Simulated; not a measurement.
# C2SnH3F, a composed functional: a self-consistent calculation at fixed positions

Program: an electronic-structure code (development build), plane waves with its own PAW datasets. The system is an isolated atom, molecule or cluster in a periodic box.

## Input

Lengths are in Å, energies in eV and positions fractional. Keys for the starting density, mixing and convergence are left out.

```yaml
crystal:
  lattice:
    - [12.926904, 0.0, 0.0]
    - [0.0, 15.475358, 0.0]
    - [0.0, 0.0, 13.322141]
  atoms:
    - { symbol: C, position: [0.479403747, 0.402910136, 0.522869759] }
    - { symbol: C, position: [0.490491026, 0.480883861, 0.51764051] }
    - { symbol: Sn, position: [0.512972976, 0.617075306, 0.506571372] }
    - { symbol: H, position: [0.471424395, 0.334199913, 0.527306812] }
    - { symbol: H, position: [0.573308608, 0.655069959, 0.61178439] }
    - { symbol: F, position: [0.599914788, 0.643166619, 0.38821561] }
    - { symbol: H, position: [0.400085212, 0.665800087, 0.489955281] }
kpoints:
  mp_grid: { grid: [1, 1, 1], shift: [0, 0, 0] }
magnetization:
  spin_polarized: false
scf:
  occupations: { method: fixed }
hamiltonian:
  pseudopotentials: { kind: paw }
  xc: { preset: r2scan0, exx: 0.104 }
basis:
  ecutwfc: 500
```

## Result

- Free energy: -7395.5842 eV per cell, -1056.5120 eV per atom (its zero depends on the PAW datasets)
- Valence electrons: 32
- k-points at the start of the run: 1
- Spin: not polarised

Electrons near each atom are the smooth valence density's integral over a sphere (radii in Å: C 1.06, Sn 1.40, H 0.66, F 0.96). The spheres may overlap, only waves up to 11 Å⁻¹ are summed, and the values aren't ionic charges.

| Atom | Electrons |
|---|---|
| C 1 | 4.45 |
| C 2 | 4.31 |
| Sn 3 | 12.54 |
| H 4 | 0.85 |
| H 5 | 0.66 |
| F 6 | 6.71 |
| H 7 | 0.68 |

Long-wave Fourier components of the smooth valence density, as its integral over the cell times exp(-iG·r), in electrons:

| h k l | d, Å | Re | Im |
|---|---|---|---|
| 0 1 0 | 15.475 | -23.1 | 12.7 |
| 0 0 1 | 13.322 | -29.1 | -2.36 |
| 1 0 0 | 12.927 | -29.3 | 4.24 |
| 0 1 1 | 10.096 | 24.5 | -9.75 |
| 0 1 -1 | 10.096 | 18.0 | -12.1 |
| 1 1 0 | 9.921 | 17.1 | -13.7 |
| 1 -1 0 | 9.921 | 25.6 | 8.48 |
| 1 0 1 | 9.277 | 29.3 | -1.54 |
| 1 0 -1 | 9.277 | 24.4 | -4.60 |
| 1 1 1 | 7.957 | -20.6 | 12.6 |
| 1 1 -1 | 7.957 | -12.3 | 10.4 |
| 1 -1 1 | 7.957 | -22.1 | -10.1 |
| 1 -1 -1 | 7.957 | -24.1 | -5.33 |
| 0 2 0 | 7.738 | 3.45 | -15.6 |

This state isn't known to be the ground state.
